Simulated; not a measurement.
# Fe2Sb2S2, a composed functional: a self-consistent calculation at fixed positions

Program: an electronic-structure code (development build), plane waves with its own PAW datasets. The cell is a known structure type with other elements put in, at an estimated volume. It was generated, and needn't be a real material.

## Input

Lengths are in Å, energies in eV and positions fractional. Keys for the starting density, mixing and convergence are left out.

```yaml
crystal:
  lattice:
    - [4.90486, 0.0, 0.0]
    - [0.0, 5.890261, 0.0]
    - [0.0, 0.0, 3.63159]
  atoms:
    - { symbol: Fe, position: [0.2806, 0.0, 0.0] }
    - { symbol: Fe, position: [0.7194, 0.5, 0.5] }
    - { symbol: Sb, position: [0.0412, 0.374, 0.0] }
    - { symbol: Sb, position: [0.9588, 0.874, 0.5] }
    - { symbol: S, position: [0.454, 0.6337, 0.0] }
    - { symbol: S, position: [0.546, 0.1337, 0.5] }
kpoints:
  mp_grid: { grid: [4, 3, 5], shift: [0.0, 0.5, 0.0] }
magnetization:
  spin_polarized: false
scf:
  occupations: { method: fermi_dirac }
  lower_state_search: "off"
hamiltonian:
  pseudopotentials: { kind: paw }
  xc: { exchange: pbe, correlation: pbe }
basis:
  ecutwfc: 420
```

## Result

- Free energy: -23735.3299 eV per cell, -3955.8883 eV per atom (its zero depends on the PAW datasets)
- Energy extrapolated to zero smearing: -23735.2272 eV per cell
- Valence electrons: 74
- k-points at the start of the run: 18
- Spin: not polarised

Electrons near each atom are the smooth valence density's integral over a sphere (radii in Å: Fe 1.40, Sb 1.40, S 1.32). The spheres may overlap, only waves up to 11 Å⁻¹ are summed, and the values aren't ionic charges.

| Atom | Electrons |
|---|---|
| Fe 1 | 16.10 |
| Fe 2 | 16.10 |
| Sb 3 | 13.23 |
| Sb 4 | 13.23 |
| S 5 | 5.43 |
| S 6 | 5.43 |

Long-wave Fourier components of the smooth valence density, as the integral over the cell of the density times exp(-iG·r), in electrons:

| h k l | d, Å | Re | Im |
|---|---|---|---|
| 1 0 0 | 4.905 | 9.37 | 0.00 |
| 1 1 0 | 3.769 | -2.34 | -20.2 |
| 1 -1 0 | 3.769 | 2.34 | -20.2 |
| 0 1 1 | 3.091 | 7.03 | -8.89 |
| 0 1 -1 | 3.091 | 7.03 | -8.89 |
| 0 2 0 | 2.945 | 21.9 | 12.4 |
| 1 0 1 | 2.919 | 0.00 | -28.1 |
| 1 0 -1 | 2.919 | 0.00 | -28.1 |
| 1 1 1 | 2.615 | -12.0 | -13.5 |
| 1 1 -1 | 2.615 | -12.0 | -13.5 |
| 1 -1 1 | 2.615 | -12.0 | 13.5 |
| 1 -1 -1 | 2.615 | -12.0 | 13.5 |
| 1 2 0 | 2.525 | -3.62 | 18.0 |
| 1 -2 0 | 2.525 | -3.62 | -18.0 |

This state isn't known to be the ground state. Spin polarisation was switched off, and a magnetic state may lie much lower.
